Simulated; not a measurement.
# S2, r2SCAN: a self-consistent calculation at fixed positions

Program: an electronic-structure code (development build), plane waves with its own PAW datasets. The system is an isolated atom, molecule or cluster in a periodic box.

## Input

Lengths are in Å, energies in eV and positions fractional. Keys for the starting density, mixing and convergence are left out.

```yaml
crystal:
  lattice:
    - [12.82286, 0.0, 0.0]
    - [0.0, 9.595005, 0.0]
    - [0.0, 0.0, 12.137222]
  atoms:
    - { symbol: S, position: [0.211777, 0.827467, 0.428954] }
    - { symbol: S, position: [0.290189, 0.807175, 0.243578] }
kpoints:
  mp_grid: { grid: [1, 1, 1], shift: [0.0, 0.0, 0.0] }
magnetization:
  spin_polarized: false
scf:
  occupations: { method: fermi_dirac, width: 0.1064 }
  lower_state_search: "off"
hamiltonian:
  pseudopotentials: { kind: paw }
  xc: r2scan
basis:
  ecutwfc: 500
```

## Result

- Free energy: -1807.7040 eV per cell, -903.8520 eV per atom (its zero depends on the PAW datasets)
- Energy extrapolated to zero smearing: -1807.5565 eV per cell
- Valence electrons: 12
- k-points at the start of the run: 1
- Spin: not polarised

Electrons near each atom are the smooth valence density's integral over a sphere (radii in Å: S 1.32). The spheres may overlap, only waves up to 11 Å⁻¹ are summed, and the values aren't ionic charges.

| Atom | Electrons |
|---|---|
| S 1 | 4.77 |
| S 2 | 4.77 |

Long-wave Fourier components of the smooth valence density, as its integral over the cell times exp(-iG·r), in electrons:

| h k l | d, Å | Re | Im |
|---|---|---|---|
| 1 0 0 | 12.823 | -0.07 | -11.1 |
| 0 0 1 | 12.137 | -4.92 | -8.17 |
| 0 1 0 | 9.595 | 4.48 | 9.96 |
| 1 0 1 | 8.815 | -8.69 | 5.31 |
| 1 0 -1 | 8.815 | 6.37 | 3.78 |
| 1 1 0 | 7.682 | 9.30 | -4.26 |
| 1 -1 0 | 7.682 | -9.08 | -4.02 |
| 0 1 1 | 7.527 | 4.75 | -6.85 |
| 0 1 -1 | 7.527 | -8.97 | -1.07 |
| 1 1 1 | 6.491 | -7.50 | -5.13 |
| 1 1 -1 | 6.491 | -0.81 | 7.15 |
| 1 -1 1 | 6.491 | 1.18 | 9.41 |
| 1 -1 -1 | 6.491 | 5.16 | -3.62 |
| 2 0 0 | 6.411 | -8.66 | 0.11 |

This state isn't known to be the ground state.
